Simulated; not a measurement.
# SrH2C, PBE: a self-consistent calculation at fixed positions

Program: an electronic-structure code (development build), plane waves with its own PAW datasets. The cell is a known structure type with other elements put in, then strained and with its atoms displaced. It was generated, and needn't be a real material.

## Input

Lengths are in Å, energies in eV and positions fractional. Keys for the starting density, mixing and convergence are left out.

```yaml
crystal:
  lattice:
    - [1.95114, 3.403934, 0.000729]
    - [-1.96429, 3.411526, -0.007662]
    - [-1.949327, 1.134656, 4.918812]
  atoms:
    - { symbol: Sr, position: [0.494712, 0.005252, 0.474148] }
    - { symbol: H, position: [0.077922, 0.83963, 0.238857] }
    - { symbol: H, position: [0.936135, 0.167812, 0.752537] }
    - { symbol: C, position: [0.010737, 0.986361, 0.996655] }
kpoints:
  mp_grid: { grid: [5, 6, 4], shift: [0.5, 0.5, 0.5] }
magnetization:
  spin_polarized: false
scf:
  occupations: { method: fermi_dirac }
  lower_state_search: "off"
hamiltonian:
  pseudopotentials: { kind: paw }
  xc: pbe
basis:
  ecutwfc: 420
```

## Result

- Free energy: -3823.2223 eV per cell, -955.8056 eV per atom (its zero depends on the PAW datasets)
- Energy extrapolated to zero smearing: -3823.1661 eV per cell
- Valence electrons: 16
- k-points at the start of the run: 60
- Spin: not polarised

Electrons near each atom are the smooth valence density's integral over a sphere (radii in Å: Sr 1.40, H 0.66, C 1.06). The spheres may overlap, only waves up to 11 Å⁻¹ are summed, and the values aren't ionic charges.

| Atom | Electrons |
|---|---|
| Sr 1 | 8.02 |
| H 2 | 0.75 |
| H 3 | 0.73 |
| C 4 | 3.62 |

Long-wave Fourier components of the smooth valence density, as its integral over the cell times exp(-iG·r), in electrons:

| h k l | d, Å | Re | Im |
|---|---|---|---|
| 0 0 1 | 4.924 | -3.33 | -1.07 |
| 1 1 0 | 3.322 | -1.50 | -0.01 |
| 0 1 1 | 3.311 | -1.42 | -0.37 |
| 1 0 0 | 3.305 | -1.41 | -0.40 |
| 0 1 0 | 3.095 | 7.76 | 0.06 |
| 1 1 1 | 3.092 | 7.78 | 0.84 |
| 1 0 -1 | 3.077 | 7.60 | -0.86 |
| 1 1 -1 | 2.507 | 4.85 | -0.51 |
| 1 0 1 | 2.501 | 4.92 | 0.61 |
| 0 1 2 | 2.496 | 4.77 | 1.28 |
| 0 0 2 | 2.462 | 4.19 | 1.16 |
| 0 1 -1 | 2.236 | -2.30 | 0.75 |
| 1 1 2 | 2.230 | -2.14 | -0.84 |
| 1 0 -2 | 2.224 | -2.24 | 0.77 |

This state isn't known to be the ground state.
